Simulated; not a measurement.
# O2Na5SNi, r2SCAN +U: a self-consistent calculation at fixed positions

Program: an electronic-structure code (development build), plane waves with its own PAW datasets. The cell is strained, with displaced atoms. It was generated, and needn't be a real material.

## Input

Lengths are in Å, energies in eV and positions fractional. Keys for the starting density, mixing and convergence are left out.

```yaml
crystal:
  lattice:
    - [4.616231, -0.035061, -0.036154]
    - [-0.035061, 4.687561, -0.037254]
    - [-0.064241, -0.066196, 8.36381]
  atoms:
    - { symbol: O, position: [0.014046, 0.976666, 0.211034] }
    - { symbol: O, position: [0.991697, 0.991212, 0.776429] }
    - { symbol: Na, position: [0.001796, 0.514991, 0.255143] }
    - { symbol: Na, position: [0.545946, 0.010398, 0.255825] }
    - { symbol: Na, position: [0.996038, 0.510755, 0.749676] }
    - { symbol: Na, position: [0.501602, 0.005142, 0.743212] }
    - { symbol: S, position: [0.488027, 0.499418, 0.492704] }
    - { symbol: Na, position: [0.011836, 0.997038, 0.494829] }
    - { symbol: Ni, position: [0.017957, 0.001339, 0.990929] }
kpoints:
  mp_grid: { grid: [4, 4, 2], shift: [0.0, 0.5, 0.0] }
magnetization:
  spin_polarized: true
scf:
  occupations: { method: fermi_dirac }
hamiltonian:
  pseudopotentials: { kind: paw }
  xc: r2scan
  hubbard:
    projectors: all-electron-ortho-atomic
    sites: [{ species: Ni, l: d, u_eff: 5.62 }]
    double_counting: amf
basis:
  ecutwfc: 500
```

## Result

- Free energy: -15338.7311 eV per cell, -1704.3035 eV per atom (its zero depends on the PAW datasets)
- Energy extrapolated to zero smearing: -15338.7311 eV per cell
- Valence electrons: 81
- k-points at the start of the run: 16
- Spin: collinear
- Total spin moment of the cell: about 1.0 μB

Electrons near each atom are the smooth valence density's integral over a sphere (radii in Å: O 0.95, Na 1.40, S 1.32, Ni 1.38). The spheres may overlap, only waves up to 11 Å⁻¹ are summed, and the values aren't ionic charges. The spin moments are the program's own, from other spheres that don't overlap.

| Atom | Electrons | Spin moment, μB |
|---|---|---|
| O 1 | 5.67 | 0.03 |
| O 2 | 5.70 | 0.03 |
| Na 3 | 8.35 | 0.00 |
| Na 4 | 8.35 | 0.00 |
| Na 5 | 8.33 | 0.00 |
| Na 6 | 8.35 | 0.00 |
| S 7 | 5.23 | 0.01 |
| Na 8 | 8.29 | 0.00 |
| Ni 9 | 17.92 | 0.73 |

Eigenvalues of the Hubbard occupation matrices (spin up; spin down):

- Ni 9 3d: 0.67 0.99 0.99 1.00 1.00; 0.06 0.80 0.99 0.99 1.00

Long-wave Fourier components of the smooth valence density, as its integral over the cell times exp(-iG·r), in electrons:

| h k l | d, Å | Re | Im |
|---|---|---|---|
| 0 0 1 | 8.362 | 4.55 | 0.53 |
| 0 1 0 | 4.687 | 30.1 | 1.61 |
| 1 0 0 | 4.615 | 30.2 | -0.55 |
| 0 0 2 | 4.181 | -12.8 | 2.18 |
| 0 1 -1 | 4.117 | 13.4 | -0.95 |
| 1 0 -1 | 4.068 | 13.2 | -1.60 |
| 0 1 1 | 4.061 | 14.1 | 0.93 |
| 1 0 1 | 4.014 | 15.3 | -0.40 |
| 1 -1 0 | 3.314 | 6.08 | -2.85 |
| 1 1 0 | 3.264 | 6.44 | 2.66 |
| 0 1 -2 | 3.145 | 8.68 | -1.91 |
| 1 0 -2 | 3.123 | 8.66 | -5.78 |
| 0 1 2 | 3.095 | 9.16 | -0.70 |
| 1 -1 1 | 3.081 | 7.32 | -0.80 |

This state isn't known to be the ground state.
